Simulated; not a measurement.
# Ge3Zn3Hf3, HSE06: a self-consistent calculation at fixed positions

Program: an electronic-structure code (development build), plane waves with its own PAW datasets. The cell is a known structure type with other elements put in, then strained and with its atoms displaced. It was generated, and needn't be a real material.

## Input

Lengths are in Å, energies in eV and positions fractional. Keys for the starting density, mixing and convergence are left out.

```yaml
crystal:
  lattice:
    - [2.168317, 3.763508, -0.020097]
    - [-2.196233, 3.779626, -0.025058]
    - [0.010863, -0.057079, 9.586697]
  atoms:
    - { symbol: Ge, position: [0.99782, 0.995074, 0.992883] }
    - { symbol: Zn, position: [0.000452, 0.019558, 0.280947] }
    - { symbol: Zn, position: [0.011448, 0.991897, 0.713546] }
    - { symbol: Hf, position: [0.321777, 0.318062, 0.503457] }
    - { symbol: Zn, position: [0.654052, 0.666958, 0.997548] }
    - { symbol: Hf, position: [0.310324, 0.349802, 0.160583] }
    - { symbol: Hf, position: [0.352725, 0.323952, 0.842677] }
    - { symbol: Ge, position: [0.669107, 0.684363, 0.34981] }
    - { symbol: Ge, position: [0.684875, 0.652584, 0.63768] }
kpoints:
  mp_grid: { grid: [3, 3, 1], shift: [0, 0, 0] }
magnetization:
  spin_polarized: false
scf:
  occupations: { method: fermi_dirac }
hamiltonian:
  pseudopotentials: { kind: paw }
  xc: hse06
basis:
  ecutwfc: 420
```

## Result

The hybrid ran on the mesh above. Its free energy and density were then corrected to a 5×5×2 mesh, by adding the change that a PBE run showed between the two meshes.

- Free energy: -70010.3702 eV per cell, -7778.9300 eV per atom (its zero depends on the PAW datasets)
- Valence electrons: 156
- k-points at the start of the run: 5
- Spin: not polarised

Electrons near each atom are the smooth valence density's integral over a sphere (radii in Å: Ge 1.40, Zn 1.40, Hf 1.40). The spheres may overlap, only waves up to 11 Å⁻¹ are summed, and the values aren't ionic charges.

| Atom | Electrons |
|---|---|
| Ge 1 | 13.24 |
| Zn 2 | 11.55 |
| Zn 3 | 11.53 |
| Hf 4 | 23.89 |
| Zn 5 | 11.61 |
| Hf 6 | 23.92 |
| Hf 7 | 23.95 |
| Ge 8 | 13.11 |
| Ge 9 | 13.11 |

Long-wave Fourier components of the smooth valence density, as its integral over the cell times exp(-iG·r), in electrons:

| h k l | d, Å | Re | Im |
|---|---|---|---|
| 0 0 1 | 9.586 | 5.56 | 0.31 |
| 0 0 2 | 4.793 | 1.57 | -0.29 |
| 0 1 0 | 3.790 | -14.3 | -25.0 |
| 1 1 0 | 3.771 | -18.7 | 22.3 |
| 1 0 0 | 3.766 | -13.1 | -25.2 |
| 0 1 -1 | 3.534 | 4.60 | -4.51 |
| 1 1 -1 | 3.524 | 13.9 | 3.84 |
| 0 1 1 | 3.515 | 6.84 | -1.77 |
| 1 0 -1 | 3.510 | 6.71 | -1.94 |
| 1 0 1 | 3.500 | 4.06 | -7.03 |
| 1 1 1 | 3.495 | 10.3 | 9.18 |
| 0 0 3 | 3.195 | -6.39 | 6.75 |
| 0 1 -2 | 2.984 | -8.16 | -3.74 |
| 1 1 -2 | 2.981 | -9.94 | -2.86 |

This state isn't known to be the ground state.
